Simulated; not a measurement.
# Mg2Pb2Li4, PBEsol: a self-consistent calculation at fixed positions

Program: an electronic-structure code (development build), plane waves with its own PAW datasets. The cell is strained, with displaced atoms. It was generated, and needn't be a real material.

## Input

Lengths are in Å, energies in eV and positions fractional. Keys for the starting density, mixing and convergence are left out.

```yaml
crystal:
  lattice:
    - [-3.314319, 0.084628, 3.429523]
    - [3.306596, -0.075087, 3.4218]
    - [-0.159715, 6.489023, 0.00954]
  atoms:
    - { symbol: Mg, position: [0.959969, 0.989781, 0.983201] }
    - { symbol: Mg, position: [0.495517, 0.494796, 0.496419] }
    - { symbol: Pb, position: [0.029424, 0.033309, 0.495183] }
    - { symbol: Pb, position: [0.5329, 0.518821, 0.002094] }
    - { symbol: Li, position: [0.014582, 0.459288, 0.244737] }
    - { symbol: Li, position: [0.49839, 0.999979, 0.729349] }
    - { symbol: Li, position: [0.034957, 0.540742, 0.705106] }
    - { symbol: Li, position: [0.480355, 0.030411, 0.211655] }
kpoints:
  mp_grid: { grid: [4, 4, 3], shift: [0.0, 0.5, 0.0] }
magnetization:
  spin_polarized: false
scf:
  occupations: { method: fermi_dirac, width: 0.0272 }
  lower_state_search: "off"
hamiltonian:
  pseudopotentials: { kind: paw }
  xc: pbesol
basis:
  ecutwfc: 420
```

## Result

- Free energy: -28147.7733 eV per cell, -3518.4717 eV per atom (its zero depends on the PAW datasets)
- Energy extrapolated to zero smearing: -28147.7690 eV per cell
- Valence electrons: 60
- k-points at the start of the run: 24
- Spin: not polarised

Electrons near each atom are the smooth valence density's integral over a sphere (radii in Å: Mg 1.40, Pb 1.40, Li 1.40). The spheres may overlap, only waves up to 11 Å⁻¹ are summed, and the values aren't ionic charges.

| Atom | Electrons |
|---|---|
| Mg 1 | 8.88 |
| Mg 2 | 8.89 |
| Pb 3 | 12.21 |
| Pb 4 | 12.18 |
| Li 5 | 2.83 |
| Li 6 | 2.80 |
| Li 7 | 2.85 |
| Li 8 | 2.85 |

Long-wave Fourier components of the smooth valence density, as the integral over the cell of the density times exp(-iG·r), in electrons:

| h k l | d, Å | Re | Im |
|---|---|---|---|
| 0 0 1 | 6.483 | -0.40 | 0.18 |
| 1 0 0 | 4.764 | -0.26 | 1.03 |
| 0 1 0 | 4.754 | -0.06 | -1.15 |
| 1 0 1 | 3.909 | -4.21 | 6.58 |
| 0 1 -1 | 3.896 | -0.68 | 2.57 |
| 0 1 1 | 3.775 | -3.57 | 4.48 |
| 1 0 -1 | 3.773 | -3.45 | 5.20 |
| 1 1 0 | 3.426 | 22.8 | -2.50 |
| 1 -1 0 | 3.308 | 23.5 | 0.80 |
| 0 0 2 | 3.242 | 23.5 | -0.44 |
| 1 1 1 | 3.032 | -1.34 | 2.48 |
| 1 1 -1 | 3.025 | 1.34 | 1.58 |
| 1 -1 1 | 3.006 | 0.11 | 0.48 |
| 1 -1 -1 | 2.890 | 0.07 | 0.33 |

This state isn't known to be the ground state.
